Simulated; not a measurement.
# Ca4Si6Ag2, r2SCAN: a self-consistent calculation at fixed positions

Program: an electronic-structure code (development build), plane waves with its own PAW datasets. The cell is disordered. It was generated, and needn't be a real material.

## Input

Lengths are in Å, energies in eV and positions fractional. Keys for the starting density, mixing and convergence are left out.

```yaml
crystal:
  lattice:
    - [6.139417, -0.649465, 1.526221]
    - [-0.744577, 7.008227, -0.845148]
    - [0.814241, -0.368072, 6.963479]
  atoms:
    - { symbol: Ca, position: [0.094002, 0.222004, 0.332528] }
    - { symbol: Ca, position: [0.24458, 0.867858, 0.936662] }
    - { symbol: Ca, position: [0.657921, 0.486224, 0.493341] }
    - { symbol: Ca, position: [0.621738, 0.101666, 0.163148] }
    - { symbol: Si, position: [0.26674, 0.995996, 0.549811] }
    - { symbol: Si, position: [0.996458, 0.611878, 0.69319] }
    - { symbol: Si, position: [0.345898, 0.65382, 0.381665] }
    - { symbol: Si, position: [0.576291, 0.6904, 0.011708] }
    - { symbol: Si, position: [0.65299, 0.019499, 0.584567] }
    - { symbol: Si, position: [0.802422, 0.806958, 0.254901] }
    - { symbol: Ag, position: [0.453625, 0.307735, 0.903251] }
    - { symbol: Ag, position: [0.035631, 0.276662, 0.801986] }
kpoints:
  mp_grid: { grid: [3, 3, 3], shift: [0.0, 0.0, 0.5] }
magnetization:
  spin_polarized: false
scf:
  occupations: { method: fermi_dirac }
  lower_state_search: "off"
hamiltonian:
  pseudopotentials: { kind: paw }
  xc: r2scan
basis:
  ecutwfc: 500
```

## Result

- Free energy: -26326.8644 eV per cell, -2193.9054 eV per atom (its zero depends on the PAW datasets)
- Energy extrapolated to zero smearing: -26326.7559 eV per cell
- Valence electrons: 102
- k-points at the start of the run: 14
- Spin: not polarised

Electrons near each atom are the smooth valence density's integral over a sphere (radii in Å: Ca 1.40, Si 1.40, Ag 1.40). The spheres may overlap, only waves up to 11 Å⁻¹ are summed, and the values aren't ionic charges.

| Atom | Electrons |
|---|---|
| Ca 1 | 8.48 |
| Ca 2 | 8.52 |
| Ca 3 | 8.47 |
| Ca 4 | 8.54 |
| Si 5 | 3.19 |
| Si 6 | 3.10 |
| Si 7 | 3.20 |
| Si 8 | 3.18 |
| Si 9 | 3.16 |
| Si 10 | 3.30 |
| Ag 11 | 18.06 |
| Ag 12 | 17.99 |

Long-wave Fourier components of the smooth valence density, as its integral over the cell times exp(-iG·r), in electrons:

| h k l | d, Å | Re | Im |
|---|---|---|---|
| 0 1 0 | 6.865 | -1.29 | -31.1 |
| 0 0 1 | 6.522 | 13.4 | 14.6 |
| 1 0 0 | 5.847 | -5.26 | -7.57 |
| 1 0 1 | 5.301 | 1.02 | -2.92 |
| 0 1 -1 | 5.012 | -8.26 | -0.31 |
| 1 -1 0 | 4.910 | 6.21 | -0.52 |
| 1 -1 1 | 4.829 | 0.60 | -3.26 |
| 0 1 1 | 4.488 | 18.7 | -18.9 |
| 1 1 0 | 4.101 | -1.75 | -7.93 |
| 1 0 -1 | 3.781 | -18.2 | -16.1 |
| 1 1 1 | 3.760 | 6.29 | 12.2 |
| 0 2 0 | 3.432 | -21.2 | 9.55 |
| 1 -1 -1 | 3.389 | -3.23 | -6.39 |
| 1 0 2 | 3.353 | -4.64 | 3.47 |

This state isn't known to be the ground state.
